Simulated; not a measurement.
# LiCs2Cl6Ti, r2SCAN: a self-consistent calculation at fixed positions

Program: an electronic-structure code (development build), plane waves with its own PAW datasets. The cell is a known structure type with other elements put in, at an estimated volume. It was generated, and needn't be a real material.

## Input

Lengths are in Å, energies in eV and positions fractional. Keys for the starting density, mixing and convergence are left out.

```yaml
crystal:
  lattice:
    - [3.54379578, 6.13803188, 0.0]
    - [-3.54379578, 6.13803188, 0.0]
    - [0.0, 0.0, 5.76852137]
  atoms:
    - { symbol: Li, position: [0.0, 0.0, 0.5], spin: 0.0 }
    - { symbol: Cs, position: [0.3333, 0.3333, 0.2699], spin: 0.0 }
    - { symbol: Cs, position: [0.6666, 0.6667, 0.7301], spin: 0.0 }
    - { symbol: Cl, position: [0.1388, 0.1392, 0.7618], spin: 0.0 }
    - { symbol: Cl, position: [0.722, 0.1388, 0.7618], spin: 0.0 }
    - { symbol: Cl, position: [0.1392, 0.722, 0.7618], spin: 0.0 }
    - { symbol: Cl, position: [0.278, 0.8608, 0.2382], spin: 0.0 }
    - { symbol: Cl, position: [0.8608, 0.8612, 0.2382], spin: 0.0 }
    - { symbol: Cl, position: [0.8612, 0.278, 0.2382], spin: 0.0 }
    - { symbol: Ti, position: [0.0, 0.0, 0.0], spin: 1.0 }
kpoints:
  mp_grid: { grid: [3, 3, 3], shift: [0.0, 0.0, 0.0] }
magnetization:
  spin_polarized: true
scf:
  occupations: { method: fermi_dirac }
hamiltonian:
  pseudopotentials: { kind: paw }
  xc: r2scan
basis:
  ecutwfc: 500
```

## Result

- Free energy: -20601.3290 eV per cell, -2060.1329 eV per atom (its zero depends on the PAW datasets)
- Energy extrapolated to zero smearing: -20601.3074 eV per cell
- Valence electrons: 75
- k-points at the start of the run: 14 (the crystal's symmetry wasn't imposed)
- Spin: collinear
- Total spin moment of the cell: about 1.0 μB

Electrons near each atom are the smooth valence density's integral over a sphere (radii in Å: Li 1.40, Cs 1.40, Cl 1.28, Ti 1.40). The spheres may overlap, only waves up to 11 Å⁻¹ are summed, and the values aren't ionic charges. The spin moments are the program's own, from other spheres that don't overlap.

| Atom | Electrons | Spin moment, μB |
|---|---|---|
| Li 1 | 3.64 | 0.00 |
| Cs 2 | 6.68 | 0.00 |
| Cs 3 | 6.68 | 0.00 |
| Cl 4 | 6.41 | 0.01 |
| Cl 5 | 6.40 | 0.00 |
| Cl 6 | 6.40 | 0.00 |
| Cl 7 | 6.40 | 0.00 |
| Cl 8 | 6.41 | 0.01 |
| Cl 9 | 6.40 | 0.00 |
| Ti 10 | 12.06 | 0.67 |

Long-wave Fourier components of the smooth valence density, as its integral over the cell times exp(-iG·r), in electrons:

| h k l | d, Å | Re | Im |
|---|---|---|---|
| 0 1 0 | 6.138 | 19.6 | 0.00 |
| 1 0 0 | 6.138 | 19.6 | 0.00 |
| 1 1 0 | 6.138 | 19.5 | 0.00 |
| 0 0 1 | 5.769 | 8.70 | 0.00 |
| 0 1 1 | 4.204 | 5.21 | 0.00 |
| 0 1 -1 | 4.204 | 11.1 | 0.00 |
| 1 0 1 | 4.204 | 5.21 | 0.00 |
| 1 0 -1 | 4.204 | 11.1 | 0.00 |
| 1 1 1 | 4.204 | 11.1 | 0.00 |
| 1 1 -1 | 4.204 | 5.15 | 0.00 |
| 1 -1 0 | 3.544 | 11.8 | 0.04 |
| 1 2 0 | 3.544 | 11.7 | 0.04 |
| 2 1 0 | 3.544 | 11.7 | -0.04 |
| 0 2 0 | 3.069 | -3.22 | 0.00 |

This state isn't known to be the ground state.
